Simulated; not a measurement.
# Fe4B2F8, PBEsol: a self-consistent calculation at fixed positions

Program: an electronic-structure code (development build), plane waves with its own PAW datasets. The cell is a known structure type with other elements put in, at an estimated volume. It was generated, and needn't be a real material.

## Input

Lengths are in Å, energies in eV and positions fractional. Keys for the starting density, mixing and convergence are left out.

```yaml
crystal:
  lattice:
    - [0.0, 4.21551769, 4.21551769]
    - [4.21551769, 0.0, 4.21551769]
    - [4.21551769, 4.21551769, 0.0]
  atoms:
    - { symbol: Fe, position: [0.625, 0.625, 0.625] }
    - { symbol: Fe, position: [0.125, 0.625, 0.625] }
    - { symbol: Fe, position: [0.625, 0.625, 0.125] }
    - { symbol: Fe, position: [0.625, 0.125, 0.625] }
    - { symbol: B, position: [0.0, 0.0, 0.0] }
    - { symbol: B, position: [0.25, 0.25, 0.25] }
    - { symbol: F, position: [0.3657, 0.3657, 0.3657] }
    - { symbol: F, position: [0.3471, 0.8843, 0.8843] }
    - { symbol: F, position: [0.3657, 0.3657, 0.9029] }
    - { symbol: F, position: [0.8843, 0.3471, 0.8843] }
    - { symbol: F, position: [0.9029, 0.3657, 0.3657] }
    - { symbol: F, position: [0.8843, 0.8843, 0.8843] }
    - { symbol: F, position: [0.3657, 0.9029, 0.3657] }
    - { symbol: F, position: [0.8843, 0.8843, 0.3471] }
kpoints:
  mp_grid: { grid: [4, 4, 4], shift: [0.0, 0.0, 0.0] }
magnetization:
  spin_polarized: false
scf:
  occupations: { method: gaussian, width: 0.2364 }
  lower_state_search: "off"
hamiltonian:
  pseudopotentials: { kind: paw }
  xc: pbesol
basis:
  ecutwfc: 420
```

## Result

- Free energy: -24484.8172 eV per cell, -1748.9155 eV per atom (its zero depends on the PAW datasets)
- Energy extrapolated to zero smearing: -24484.2119 eV per cell
- Valence electrons: 126
- k-points at the start of the run: 8
- Spin: not polarised

Electrons near each atom are the smooth valence density's integral over a sphere (radii in Å: Fe 1.40, B 1.15, F 0.96). The spheres may overlap, only waves up to 11 Å⁻¹ are summed, and the values aren't ionic charges.

| Atom | Electrons |
|---|---|
| Fe 1 | 15.41 |
| Fe 2 | 15.41 |
| Fe 3 | 15.41 |
| Fe 4 | 15.41 |
| B 5 | 2.86 |
| B 6 | 2.86 |
| F 7 | 6.69 |
| F 8 | 6.69 |
| F 9 | 6.69 |
| F 10 | 6.69 |
| F 11 | 6.69 |
| F 12 | 6.69 |
| F 13 | 6.69 |
| F 14 | 6.69 |

Long-wave Fourier components of the smooth valence density, as its integral over the cell times exp(-iG·r), in electrons:

| h k l | d, Å | Re | Im |
|---|---|---|---|
| 0 0 1 | 4.868 | -14.5 | 14.5 |
| 0 1 0 | 4.868 | -14.5 | 14.5 |
| 1 0 0 | 4.868 | -14.5 | 14.5 |
| 1 1 1 | 4.868 | -14.5 | -14.5 |
| 0 1 -1 | 2.981 | 2.85 | 0.00 |
| 1 0 -1 | 2.981 | 2.85 | 0.00 |
| 1 1 2 | 2.981 | 2.85 | 0.00 |
| 1 2 1 | 2.981 | 2.85 | 0.00 |
| 1 -1 0 | 2.981 | 2.85 | 0.00 |
| 2 1 1 | 2.981 | 2.85 | 0.00 |
| 1 1 -1 | 2.542 | 16.2 | -16.2 |
| 1 2 0 | 2.542 | 16.2 | 16.2 |
| 2 1 0 | 2.542 | 16.2 | 16.2 |
| 2 2 1 | 2.542 | 16.2 | -16.2 |

This state isn't known to be the ground state.
